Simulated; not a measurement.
# CuCe7O16, PBE +U: a self-consistent calculation at fixed positions

Program: an electronic-structure code (development build), plane waves with its own PAW datasets. The cell is a crystal's, with a point defect. It was generated, and needn't be a real material.

## Input

Lengths are in Å, energies in eV and positions fractional. Keys for the starting density, mixing and convergence are left out.

```yaml
crystal:
  lattice:
    - [0.0, 5.46927418, 5.46927418]
    - [5.46927418, 0.0, 5.46927418]
    - [5.46927418, 5.46927418, 0.0]
  atoms:
    - { symbol: Cu, position: [0.0, 0.0, 0.0], spin: 1.0 }
    - { symbol: Ce, position: [0.0, 0.0, 0.5] }
    - { symbol: Ce, position: [0.0, 0.5, 0.0] }
    - { symbol: Ce, position: [0.0, 0.5, 0.5] }
    - { symbol: Ce, position: [0.5, 0.0, 0.0] }
    - { symbol: Ce, position: [0.5, 0.0, 0.5] }
    - { symbol: Ce, position: [0.5, 0.5, 0.0] }
    - { symbol: Ce, position: [0.5, 0.5, 0.5] }
    - { symbol: O, position: [0.124666051, 0.124666051, 0.124666051] }
    - { symbol: O, position: [0.124666051, 0.124666051, 0.626001848] }
    - { symbol: O, position: [0.124666051, 0.626001848, 0.124666051] }
    - { symbol: O, position: [0.125, 0.625, 0.625] }
    - { symbol: O, position: [0.626001848, 0.124666051, 0.124666051] }
    - { symbol: O, position: [0.625, 0.125, 0.625] }
    - { symbol: O, position: [0.625, 0.625, 0.125] }
    - { symbol: O, position: [0.625, 0.625, 0.625] }
    - { symbol: O, position: [0.375, 0.375, 0.375] }
    - { symbol: O, position: [0.375, 0.375, 0.875] }
    - { symbol: O, position: [0.375, 0.875, 0.375] }
    - { symbol: O, position: [0.373998152, 0.875333949, 0.875333949] }
    - { symbol: O, position: [0.875, 0.375, 0.375] }
    - { symbol: O, position: [0.875333949, 0.373998152, 0.875333949] }
    - { symbol: O, position: [0.875333949, 0.875333949, 0.373998152] }
    - { symbol: O, position: [0.875333949, 0.875333949, 0.875333949] }
kpoints:
  mp_grid: { grid: [3, 3, 3], shift: [0.0, 0.0, 0.0] }
magnetization:
  spin_polarized: true
scf:
  occupations: { method: fermi_dirac, width: 0.0103 }
hamiltonian:
  pseudopotentials: { kind: paw }
  xc: pbe
  hubbard:
    projectors: all-electron-ortho-atomic
    sites: [{ species: Cu, l: d, u_eff: 6.54 }]
basis:
  ecutwfc: 420
total_charge: -2
```

## Result

- Free energy: -61741.1610 eV per cell, -2572.5484 eV per atom (its zero depends on the PAW datasets)
- Energy extrapolated to zero smearing: -61741.1610 eV per cell
- Valence electrons: 201
- k-points at the start of the run: 14 (the crystal's symmetry wasn't imposed)
- Spin: collinear

Electrons near each atom are the smooth valence density's integral over a sphere (radii in Å: Cu 1.40, Ce 1.40, O 0.95). The spheres may overlap, only waves up to 11 Å⁻¹ are summed, and the values aren't ionic charges. The spin moments are the program's own, from other spheres that don't overlap.

| Atom | Electrons | Spin moment, μB |
|---|---|---|
| Cu 1 | 17.97 | 0.61 |
| Ce 2 | 9.47 | -0.01 |
| Ce 3 | 9.47 | -0.01 |
| Ce 4 | 9.47 | 0.01 |
| Ce 5 | 9.47 | 0.01 |
| Ce 6 | 9.47 | -0.01 |
| Ce 7 | 9.47 | -0.01 |
| Ce 8 | 9.50 | 0.00 |
| O 9 | 5.63 | 0.04 |
| O 10 | 5.63 | 0.04 |
| O 11 | 5.63 | 0.04 |
| O 12 | 5.70 | 0.00 |
| O 13 | 5.63 | 0.04 |
| O 14 | 5.70 | 0.00 |
| O 15 | 5.70 | 0.00 |
| O 16 | 5.70 | 0.00 |
| O 17 | 5.70 | 0.00 |
| O 18 | 5.70 | 0.00 |
| O 19 | 5.70 | 0.00 |
| O 20 | 5.63 | 0.04 |
| O 21 | 5.70 | 0.00 |
| O 22 | 5.63 | 0.04 |
| O 23 | 5.63 | 0.04 |
| O 24 | 5.63 | 0.04 |

Eigenvalues of the Hubbard occupation matrices (spin up; spin down):

- Cu 1 3d: 0.99 1.00 1.00 1.00 1.00; 0.42 0.99 0.99 1.00 1.00

Long-wave Fourier components of the smooth valence density, as its integral over the cell times exp(-iG·r), in electrons:

| h k l | d, Å | Re | Im |
|---|---|---|---|
| 0 0 1 | 6.315 | 8.47 | 0.00 |
| 0 1 0 | 6.315 | 8.47 | 0.00 |
| 1 0 0 | 6.315 | 8.47 | 0.00 |
| 1 1 1 | 6.315 | 8.47 | 0.00 |
| 0 1 1 | 5.469 | 8.77 | 0.00 |
| 1 0 1 | 5.469 | 8.79 | 0.00 |
| 1 1 0 | 5.469 | 8.79 | 0.00 |
| 0 1 -1 | 3.867 | 9.37 | 0.00 |
| 1 0 -1 | 3.867 | 9.36 | 0.00 |
| 1 1 2 | 3.867 | 9.36 | 0.00 |
| 1 -1 0 | 3.867 | 9.36 | 0.00 |
| 1 2 1 | 3.867 | 9.36 | 0.00 |
| 2 1 1 | 3.867 | 9.37 | 0.00 |
| 0 1 2 | 3.298 | 9.70 | 0.00 |

This state isn't known to be the ground state. An open f shell has many self-consistent states, and a run often ends in a higher one.
